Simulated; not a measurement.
# I6Ta2Te, r2SCAN: a self-consistent calculation at fixed positions

Program: an electronic-structure code (development build), plane waves with its own PAW datasets. The cell is a known structure type with other elements put in, at an estimated volume. It was generated, and needn't be a real material.

## Input

Lengths are in Å, energies in eV and positions fractional. Keys for the starting density, mixing and convergence are left out.

```yaml
crystal:
  lattice:
    - [0.0, 5.5278, 5.5278]
    - [5.5278, 0.0, 5.5278]
    - [5.5278, 5.5278, 0.0]
  atoms:
    - { symbol: I, position: [0.75, 0.25, 0.25] }
    - { symbol: I, position: [0.25, 0.75, 0.25] }
    - { symbol: I, position: [0.25, 0.75, 0.75] }
    - { symbol: I, position: [0.75, 0.25, 0.75] }
    - { symbol: I, position: [0.25, 0.25, 0.75] }
    - { symbol: I, position: [0.75, 0.75, 0.25] }
    - { symbol: Ta, position: [0.25, 0.25, 0.25] }
    - { symbol: Ta, position: [0.75, 0.75, 0.75] }
    - { symbol: Te, position: [0.0, 0.0, 0.0] }
kpoints:
  mp_grid: { grid: [3, 3, 3], shift: [0.0, 0.0, 0.0] }
magnetization:
  spin_polarized: false
scf:
  occupations: { method: fermi_dirac, width: 0.0977 }
  lower_state_search: "off"
hamiltonian:
  pseudopotentials: { kind: paw }
  xc: r2scan
total_charge: -2
basis:
  ecutwfc: 500
```

## Result

- Free energy: -72020.8139 eV per cell, -8002.3127 eV per atom (its zero depends on the PAW datasets)
- Energy extrapolated to zero smearing: -72020.5604 eV per cell
- Valence electrons: 146
- k-points at the start of the run: 4
- Spin: not polarised

Electrons near each atom are the smooth valence density's integral over a sphere (radii in Å: I 1.40, Ta 1.40, Te 1.40). The spheres may overlap, only waves up to 11 Å⁻¹ are summed, and the values aren't ionic charges.

| Atom | Electrons |
|---|---|
| I 1 | 15.17 |
| I 2 | 15.17 |
| I 3 | 15.17 |
| I 4 | 15.17 |
| I 5 | 15.17 |
| I 6 | 15.17 |
| Ta 7 | 10.73 |
| Ta 8 | 10.73 |
| Te 9 | 14.25 |

Long-wave Fourier components of the smooth valence density, as its integral over the cell times exp(-iG·r), in electrons:

| h k l | d, Å | Re | Im |
|---|---|---|---|
| 0 0 1 | 6.383 | 13.8 | 0.00 |
| 0 1 0 | 6.383 | 13.8 | 0.00 |
| 1 0 0 | 6.383 | 13.8 | 0.00 |
| 1 1 1 | 6.383 | 13.8 | 0.00 |
| 0 1 1 | 5.528 | 21.2 | 0.00 |
| 1 0 1 | 5.528 | 21.2 | 0.00 |
| 1 1 0 | 5.528 | 21.2 | 0.00 |
| 1 2 1 | 3.909 | 3.23 | 0.00 |
| 2 1 1 | 3.909 | 3.23 | 0.00 |
| 0 1 -1 | 3.909 | 3.23 | 0.00 |
| 1 0 -1 | 3.909 | 3.23 | 0.00 |
| 1 1 2 | 3.909 | 3.23 | 0.00 |
| 1 -1 0 | 3.909 | 3.23 | 0.00 |
| 0 1 2 | 3.333 | 10.1 | 0.00 |

This state isn't known to be the ground state.
